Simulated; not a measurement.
# La4V2O8, a composed functional: a self-consistent calculation at fixed positions

Program: an electronic-structure code (development build), plane waves with its own PAW datasets. The cell is a known structure type with other elements put in, at an estimated volume. It was generated, and needn't be a real material.

## Input

Lengths are in Å, energies in eV and positions fractional. Keys for the starting density, mixing and convergence are left out.

```yaml
crystal:
  lattice:
    - [-5.62310786, 0.0, 0.0]
    - [0.0, -5.62105904, 0.0]
    - [0.0, 2.81053003, 6.42611572]
  atoms:
    - { symbol: La, position: [0.9997, 0.3612, 0.7224] }
    - { symbol: La, position: [0.5003, 0.8612, 0.7224] }
    - { symbol: La, position: [0.4997, 0.1388, 0.2776] }
    - { symbol: La, position: [0.0003, 0.6388, 0.2776] }
    - { symbol: V, position: [0.0, 0.0, 0.0] }
    - { symbol: V, position: [0.5, 0.5, 0.0] }
    - { symbol: O, position: [0.75, 0.7589, 0.0178] }
    - { symbol: O, position: [0.25, 0.7411, 0.9822] }
    - { symbol: O, position: [0.25, 0.2411, 0.9822] }
    - { symbol: O, position: [0.75, 0.2589, 0.0178] }
    - { symbol: O, position: [0.9937, 0.162, 0.324] }
    - { symbol: O, position: [0.5063, 0.662, 0.324] }
    - { symbol: O, position: [0.4937, 0.338, 0.676] }
    - { symbol: O, position: [0.0063, 0.838, 0.676] }
kpoints:
  mp_grid: { grid: [3, 4, 3], shift: [0.0, 0.5, 0.5] }
magnetization:
  spin_polarized: false
scf:
  occupations: { method: cold, width: 0.0193 }
  lower_state_search: "off"
hamiltonian:
  pseudopotentials: { kind: paw }
  xc: { exchange: r2scan, correlation: pbe }
basis:
  ecutwfc: 500
```

## Result

- Free energy: -35460.6156 eV per cell, -2532.9011 eV per atom (its zero depends on the PAW datasets)
- Energy extrapolated to zero smearing: -35460.6159 eV per cell
- Valence electrons: 118
- k-points at the start of the run: 12
- Spin: not polarised

Electrons near each atom are the smooth valence density's integral over a sphere (radii in Å: La 1.40, V 1.40, O 0.95). The spheres may overlap, only waves up to 11 Å⁻¹ are summed, and the values aren't ionic charges.

| Atom | Electrons |
|---|---|
| La 1 | 8.13 |
| La 2 | 8.13 |
| La 3 | 8.13 |
| La 4 | 8.13 |
| V 5 | 12.94 |
| V 6 | 12.94 |
| O 7 | 5.78 |
| O 8 | 5.78 |
| O 9 | 5.78 |
| O 10 | 5.78 |
| O 11 | 5.65 |
| O 12 | 5.65 |
| O 13 | 5.65 |
| O 14 | 5.65 |

Long-wave Fourier components of the smooth valence density, as its integral over the cell times exp(-iG·r), in electrons:

| h k l | d, Å | Re | Im |
|---|---|---|---|
| 0 0 1 | 6.426 | 29.7 | 0.00 |
| 1 0 1 | 4.232 | 3.09 | 0.00 |
| 1 0 -1 | 4.232 | -3.09 | 0.00 |
| 1 1 0 | 3.798 | 15.6 | 0.00 |
| 1 1 -1 | 3.798 | 15.6 | 0.00 |
| 1 -1 0 | 3.798 | 15.6 | 0.00 |
| 1 -1 1 | 3.798 | 15.6 | 0.00 |
| 0 0 2 | 3.213 | 7.59 | 0.00 |
| 1 1 1 | 2.914 | 11.6 | 0.00 |
| 1 1 -2 | 2.914 | 11.6 | 0.00 |
| 1 -1 2 | 2.914 | 11.6 | 0.00 |
| 1 -1 -1 | 2.914 | 11.6 | 0.00 |
| 2 0 0 | 2.812 | 30.2 | 0.00 |
| 0 2 -1 | 2.811 | 30.2 | 0.00 |

This state isn't known to be the ground state.
